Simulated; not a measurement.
# Sn2Pd2Y2, a composed functional: a self-consistent calculation at fixed positions

Program: an electronic-structure code (development build), plane waves with its own PAW datasets. The cell is a known structure type with other elements put in, then strained and with its atoms displaced. It was generated, and needn't be a real material.

## Input

Lengths are in Å, energies in eV and positions fractional. Keys for the starting density, mixing and convergence are left out.

```yaml
crystal:
  lattice:
    - [2.323179, 4.026922, -0.030261]
    - [-2.284756, 4.004738, -0.069457]
    - [0.064958, -0.095414, 7.506739]
  atoms:
    - { symbol: Sn, position: [0.376555, 0.344247, 0.81095] }
    - { symbol: Sn, position: [0.661398, 0.685716, 0.313673] }
    - { symbol: Pd, position: [0.379934, 0.326073, 0.241353] }
    - { symbol: Pd, position: [0.660086, 0.651765, 0.734143] }
    - { symbol: "Y", position: [0.992229, 0.997489, 0.032924] }
    - { symbol: "Y", position: [0.977263, 0.018875, 0.540675] }
kpoints:
  mp_grid: { grid: [5, 5, 3], shift: [0.0, 0.5, 0.0] }
magnetization:
  spin_polarized: false
scf:
  occupations: { method: fermi_dirac, width: 0.142 }
  lower_state_search: "off"
hamiltonian:
  pseudopotentials: { kind: paw }
  xc: { exchange: rpbe, correlation: pbe }
basis:
  ecutwfc: 420
```

## Result

- Free energy: -33742.3614 eV per cell, -5623.7269 eV per atom (its zero depends on the PAW datasets)
- Energy extrapolated to zero smearing: -33742.2351 eV per cell
- Valence electrons: 86
- k-points at the start of the run: 38
- Spin: not polarised

Electrons near each atom are the smooth valence density's integral over a sphere (radii in Å: Sn 1.40, Pd 1.40, Y 1.40). The spheres may overlap, only waves up to 11 Å⁻¹ are summed, and the values aren't ionic charges.

| Atom | Electrons |
|---|---|
| Sn 1 | 12.46 |
| Sn 2 | 12.40 |
| Pd 3 | 17.35 |
| Pd 4 | 17.39 |
| Y 5 | 8.82 |
| Y 6 | 8.84 |

Long-wave Fourier components of the smooth valence density, as its integral over the cell times exp(-iG·r), in electrons:

| h k l | d, Å | Re | Im |
|---|---|---|---|
| 0 0 1 | 7.504 | -0.85 | 0.47 |
| 1 1 0 | 4.015 | -2.96 | 2.80 |
| 1 0 0 | 4.013 | -16.6 | 5.10 |
| 0 1 0 | 3.979 | -10.4 | -0.84 |
| 0 0 2 | 3.752 | -28.8 | 3.67 |
| 1 1 -1 | 3.578 | -7.45 | 6.31 |
| 0 1 -1 | 3.556 | 7.04 | -4.42 |
| 1 0 1 | 3.543 | -7.10 | -6.47 |
| 1 0 -1 | 3.535 | 6.52 | -8.87 |
| 1 1 1 | 3.503 | 11.0 | 10.7 |
| 0 1 1 | 3.476 | -6.94 | -9.70 |
| 1 1 -2 | 2.776 | 20.9 | 6.02 |
| 0 1 -2 | 2.768 | 24.8 | 7.67 |
| 1 0 2 | 2.744 | 28.9 | -10.2 |

This state isn't known to be the ground state.
